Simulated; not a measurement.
# K2Yb2Se4, PBEsol: a self-consistent calculation at fixed positions

Program: an electronic-structure code (development build), plane waves with its own PAW datasets. The cell is a slab in vacuum. It was generated, and needn't be a real material.

## Input

Lengths are in Å, energies in eV and positions fractional. Keys for the starting density, mixing and convergence are left out.

```yaml
crystal:
  lattice:
    - [7.96948, 0.0, 0.0]
    - [-1.083153, 3.975552, 0.0]
    - [0.0, 0.0, 23.41061119]
  atoms:
    - { symbol: K, position: [0.528812, 0.23759, 0.44959308], spin: 0.0 }
    - { symbol: K, position: [0.626212, 0.745351, 0.60045016], spin: 0.0 }
    - { symbol: Yb, position: [0.017871, 0.945172, 0.36308322], spin: 1.0 }
    - { symbol: Yb, position: [0.051049, 0.450461, 0.52827203], spin: 1.0 }
    - { symbol: Se, position: [0.858687, 0.824831, 0.48643219], spin: 0.0 }
    - { symbol: Se, position: [0.940907, 0.422962, 0.63691678], spin: 0.0 }
    - { symbol: Se, position: [0.264213, 0.544182, 0.41109068], spin: 0.0 }
    - { symbol: Se, position: [0.301862, 0.066544, 0.56014088], spin: 0.0 }
kpoints:
  mp_grid: { grid: [3, 5, 1], shift: [0.0, 0.0, 0.0] }
magnetization:
  spin_polarized: true
scf:
  occupations: { method: fermi_dirac, width: 0.0325 }
hamiltonian:
  pseudopotentials: { kind: paw }
  xc: pbesol
efield:
  axis: 3
  dipole_correction: true
basis:
  ecutwfc: 420
```

## Result

- Free energy: -52088.5878 eV per cell, -6511.0735 eV per atom (its zero depends on the PAW datasets)
- Energy extrapolated to zero smearing: -52088.5710 eV per cell
- Valence electrons: 130
- k-points at the start of the run: 8
- Spin: collinear
- Total spin moment of the cell: about 1.6 μB

Electrons near each atom are the smooth valence density's integral over a sphere (radii in Å: K 1.40, Yb 1.40, Se 1.40). The spheres may overlap, only waves up to 11 Å⁻¹ are summed, and the values aren't ionic charges. The spin moments are the program's own, from other spheres that don't overlap.

| Atom | Electrons | Spin moment, μB |
|---|---|---|
| K 1 | 7.89 | 0.01 |
| K 2 | 7.83 | 0.01 |
| Yb 3 | 21.95 | 0.05 |
| Yb 4 | 22.05 | 0.47 |
| Se 5 | 15.09 | 0.03 |
| Se 6 | 14.80 | 0.42 |
| Se 7 | 14.96 | 0.00 |
| Se 8 | 14.89 | 0.30 |

Long-wave Fourier components of the smooth valence density, as the integral over the cell of the density times exp(-iG·r), in electrons:

| h k l | d, Å | Re | Im |
|---|---|---|---|
| 0 0 1 | 23.411 | -109 | -3.13 |
| 0 0 2 | 11.705 | 59.1 | 2.37 |
| 0 0 3 | 7.803 | -9.22 | 3.23 |
| 1 0 0 | 7.689 | 47.1 | -14.7 |
| 1 0 1 | 7.305 | -45.4 | 8.57 |
| 1 0 -1 | 7.305 | -26.6 | 18.2 |
| 1 0 2 | 6.427 | 22.9 | -4.55 |
| 1 0 -2 | 6.427 | 0.07 | -14.0 |
| 0 0 4 | 5.853 | -16.2 | -11.1 |
| 1 0 3 | 5.477 | 3.65 | 4.01 |
| 1 0 -3 | 5.477 | 10.9 | 0.47 |
| 0 0 5 | 4.682 | 12.5 | 17.2 |
| 1 0 4 | 4.657 | -16.5 | -4.85 |
| 1 0 -4 | 4.657 | 4.07 | 18.4 |

This state isn't known to be the ground state.
